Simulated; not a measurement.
# La2Cu2Si2, r2SCAN: a self-consistent calculation at fixed positions

Program: an electronic-structure code (development build), plane waves with its own PAW datasets. The cell is strained, with displaced atoms. It was generated, and needn't be a real material.

## Input

Lengths are in Å, energies in eV and positions fractional. Keys for the starting density, mixing and convergence are left out.

```yaml
crystal:
  lattice:
    - [4.309232, -0.031235, -0.016538]
    - [-2.181666, 3.681177, -0.09144]
    - [-0.031618, -0.220118, 8.169972]
  atoms:
    - { symbol: La, position: [0.017869, 0.047834, 0.005366] }
    - { symbol: La, position: [0.994838, 0.032571, 0.490446] }
    - { symbol: Cu, position: [0.3358, 0.634821, 0.241088] }
    - { symbol: Cu, position: [0.688771, 0.350061, 0.76125] }
    - { symbol: Si, position: [0.331593, 0.663423, 0.753377] }
    - { symbol: Si, position: [0.693574, 0.358701, 0.259152] }
kpoints:
  mp_grid: { grid: [5, 5, 3], shift: [0.0, 0.5, 0.5] }
magnetization:
  spin_polarized: false
scf:
  occupations: { method: fermi_dirac, width: 0.0281 }
  lower_state_search: "off"
hamiltonian:
  pseudopotentials: { kind: paw }
  xc: r2scan
basis:
  ecutwfc: 500
```

## Result

- Free energy: -27073.5718 eV per cell, -4512.2620 eV per atom (its zero depends on the PAW datasets)
- Energy extrapolated to zero smearing: -27073.5700 eV per cell
- Valence electrons: 68
- k-points at the start of the run: 38
- Spin: not polarised

Electrons near each atom are the smooth valence density's integral over a sphere (radii in Å: La 1.40, Cu 1.40, Si 1.40). The spheres may overlap, only waves up to 11 Å⁻¹ are summed, and the values aren't ionic charges.

| Atom | Electrons |
|---|---|
| La 1 | 8.20 |
| La 2 | 8.19 |
| Cu 3 | 18.74 |
| Cu 4 | 18.66 |
| Si 5 | 3.41 |
| Si 6 | 3.46 |

Long-wave Fourier components of the smooth valence density, as the integral over the cell of the density times exp(-iG·r), in electrons:

| h k l | d, Å | Re | Im |
|---|---|---|---|
| 0 0 1 | 8.161 | 2.20 | -0.87 |
| 0 0 2 | 4.080 | -24.5 | 1.15 |
| 1 -1 0 | 3.738 | -4.39 | 4.02 |
| 1 0 0 | 3.689 | -4.83 | 0.81 |
| 0 1 0 | 3.661 | -11.5 | -3.52 |
| 1 -1 1 | 3.425 | 24.3 | -4.10 |
| 0 1 -1 | 3.410 | -22.5 | -1.46 |
| 1 0 -1 | 3.406 | 23.7 | -2.01 |
| 1 -1 -1 | 3.373 | -25.7 | 3.66 |
| 1 0 1 | 3.319 | -25.3 | 0.93 |
| 0 1 1 | 3.275 | 19.9 | 0.33 |
| 0 1 -2 | 2.802 | 22.4 | -0.94 |
| 1 -1 2 | 2.785 | 22.4 | -0.57 |
| 1 0 -2 | 2.785 | 23.3 | -1.46 |

This state isn't known to be the ground state.
